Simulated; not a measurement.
# Ca2Pb5, r2SCAN: a self-consistent calculation at fixed positions

Program: an electronic-structure code (development build), plane waves with its own PAW datasets. The cell is a crystal's, with a point defect. It was generated, and needn't be a real material.

## Input

Lengths are in Å, energies in eV and positions fractional. Keys for the starting density, mixing and convergence are left out.

```yaml
crystal:
  lattice:
    - [9.585372, 0.100391, -0.122665]
    - [0.050195, 4.947622, 0.028725]
    - [-0.061333, 0.028725, 4.840307]
  atoms:
    - { symbol: Ca, position: [0.993512, 0.996075, 0.002956] }
    - { symbol: Ca, position: [0.479543, 0.012486, 0.990166] }
    - { symbol: Pb, position: [0.500807, 0.503531, 0.496375] }
    - { symbol: Pb, position: [0.24502, 0.972155, 0.482975] }
    - { symbol: Pb, position: [0.750097, 0.014551, 0.516881] }
    - { symbol: Pb, position: [0.247872, 0.495903, 0.037719] }
    - { symbol: Pb, position: [0.744865, 0.514784, 0.962712] }
kpoints:
  mp_grid: { grid: [2, 4, 4], shift: [0.5, 0.0, 0.0] }
magnetization:
  spin_polarized: false
scf:
  occupations: { method: fermi_dirac }
  lower_state_search: "off"
hamiltonian:
  pseudopotentials: { kind: paw }
  xc: r2scan
basis:
  ecutwfc: 500
```

## Result

- Free energy: -63249.8594 eV per cell, -9035.6942 eV per atom (its zero depends on the PAW datasets)
- Energy extrapolated to zero smearing: -63249.7923 eV per cell
- Valence electrons: 90
- k-points at the start of the run: 16
- Spin: not polarised

Electrons near each atom are the smooth valence density's integral over a sphere (radii in Å: Ca 1.40, Pb 1.40). The spheres may overlap, only waves up to 11 Å⁻¹ are summed, and the values aren't ionic charges.

| Atom | Electrons |
|---|---|
| Ca 1 | 8.33 |
| Ca 2 | 8.40 |
| Pb 3 | 12.03 |
| Pb 4 | 12.06 |
| Pb 5 | 12.03 |
| Pb 6 | 12.05 |
| Pb 7 | 12.03 |

Long-wave Fourier components of the smooth valence density, as its integral over the cell times exp(-iG·r), in electrons:

| h k l | d, Å | Re | Im |
|---|---|---|---|
| 1 0 0 | 9.582 | -12.8 | -0.75 |
| 0 1 0 | 4.947 | 4.22 | 1.46 |
| 0 0 1 | 4.839 | 3.85 | 0.04 |
| 2 0 0 | 4.791 | -17.3 | 0.79 |
| 1 1 0 | 4.433 | 12.1 | 0.02 |
| 1 0 -1 | 4.365 | 16.4 | -0.20 |
| 1 -1 0 | 4.359 | 9.22 | -1.07 |
| 1 0 1 | 4.275 | 2.73 | -1.16 |
| 0 1 1 | 3.480 | -12.7 | -0.17 |
| 2 1 0 | 3.478 | 3.84 | 1.03 |
| 2 0 -1 | 3.449 | 3.92 | 1.84 |
| 0 1 -1 | 3.438 | -12.7 | -1.16 |
| 2 -1 0 | 3.406 | 3.25 | 3.78 |
| 2 0 1 | 3.362 | 3.63 | 1.98 |

This state isn't known to be the ground state.
